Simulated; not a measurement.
# Pt4Sr2Cd7, a composed functional: a self-consistent calculation at fixed positions

Program: an electronic-structure code (development build), plane waves with its own PAW datasets. The cell is a crystal's, with a point defect. It was generated, and needn't be a real material.

## Input

Lengths are in Å, energies in eV and positions fractional. Keys for the starting density, mixing and convergence are left out.

```yaml
crystal:
  lattice:
    - [8.214432, 0.308429, -0.104122]
    - [0.308429, 8.298154, 0.121618]
    - [-0.056666, 0.066187, 4.366053]
  atoms:
    - { symbol: Pt, position: [0.273913, 0.231293, 0.003583] }
    - { symbol: Pt, position: [0.25639, 0.797004, 0.383306] }
    - { symbol: Pt, position: [0.71444, 0.696777, 0.990367] }
    - { symbol: Pt, position: [0.847087, 0.19423, 0.451569] }
    - { symbol: Sr, position: [0.97269, 0.984047, 0.945544] }
    - { symbol: Sr, position: [0.521175, 0.501216, 0.547944] }
    - { symbol: Cd, position: [0.872626, 0.416019, 0.930799] }
    - { symbol: Cd, position: [0.083017, 0.369472, 0.505163] }
    - { symbol: Cd, position: [0.154658, 0.59503, 0.052947] }
    - { symbol: Cd, position: [0.902827, 0.685857, 0.493732] }
    - { symbol: Cd, position: [0.368908, 0.126974, 0.423164] }
    - { symbol: Cd, position: [0.580043, 0.175527, 0.921826] }
    - { symbol: Cd, position: [0.67499, 0.890608, 0.511341] }
kpoints:
  mp_grid: { grid: [3, 2, 4], shift: [0.0, 0.0, 0.5] }
magnetization:
  spin_polarized: false
scf:
  occupations: { method: fermi_dirac }
  lower_state_search: "off"
hamiltonian:
  pseudopotentials: { kind: paw }
  xc: { exchange: b88, correlation: lyp }
basis:
  ecutwfc: 420
```

## Result

- Free energy: -115199.5878 eV per cell, -8861.5068 eV per atom (its zero depends on the PAW datasets)
- Energy extrapolated to zero smearing: -115199.5037 eV per cell
- Valence electrons: 232
- k-points at the start of the run: 12
- Spin: not polarised

Electrons near each atom are the smooth valence density's integral over a sphere (radii in Å: Pt 1.40, Sr 1.40, Cd 1.40). The spheres may overlap, only waves up to 11 Å⁻¹ are summed, and the values aren't ionic charges.

| Atom | Electrons |
|---|---|
| Pt 1 | 17.42 |
| Pt 2 | 16.90 |
| Pt 3 | 17.12 |
| Pt 4 | 17.05 |
| Sr 5 | 8.13 |
| Sr 6 | 8.05 |
| Cd 7 | 18.97 |
| Cd 8 | 19.02 |
| Cd 9 | 18.94 |
| Cd 10 | 19.04 |
| Cd 11 | 19.42 |
| Cd 12 | 18.88 |
| Cd 13 | 18.97 |

Long-wave Fourier components of the smooth valence density, as its integral over the cell times exp(-iG·r), in electrons:

| h k l | d, Å | Re | Im |
|---|---|---|---|
| 0 1 0 | 8.278 | -8.70 | -13.2 |
| 1 0 0 | 8.195 | 20.3 | 10.8 |
| 1 1 0 | 6.056 | -53.8 | 13.1 |
| 1 -1 0 | 5.616 | -22.0 | -6.08 |
| 0 0 1 | 4.363 | -14.4 | -6.28 |
| 0 2 0 | 4.139 | -38.9 | -21.5 |
| 2 0 0 | 4.098 | -26.8 | 4.49 |
| 0 1 1 | 3.911 | -10.5 | -18.1 |
| 1 0 -1 | 3.896 | 21.1 | 1.39 |
| 1 2 0 | 3.812 | -2.63 | 19.1 |
| 0 1 -1 | 3.811 | -32.7 | -5.13 |
| 1 0 1 | 3.809 | -29.6 | -3.06 |
| 2 1 0 | 3.787 | 10.3 | -14.7 |
| 1 -2 0 | 3.587 | 11.6 | -17.1 |

This state isn't known to be the ground state.
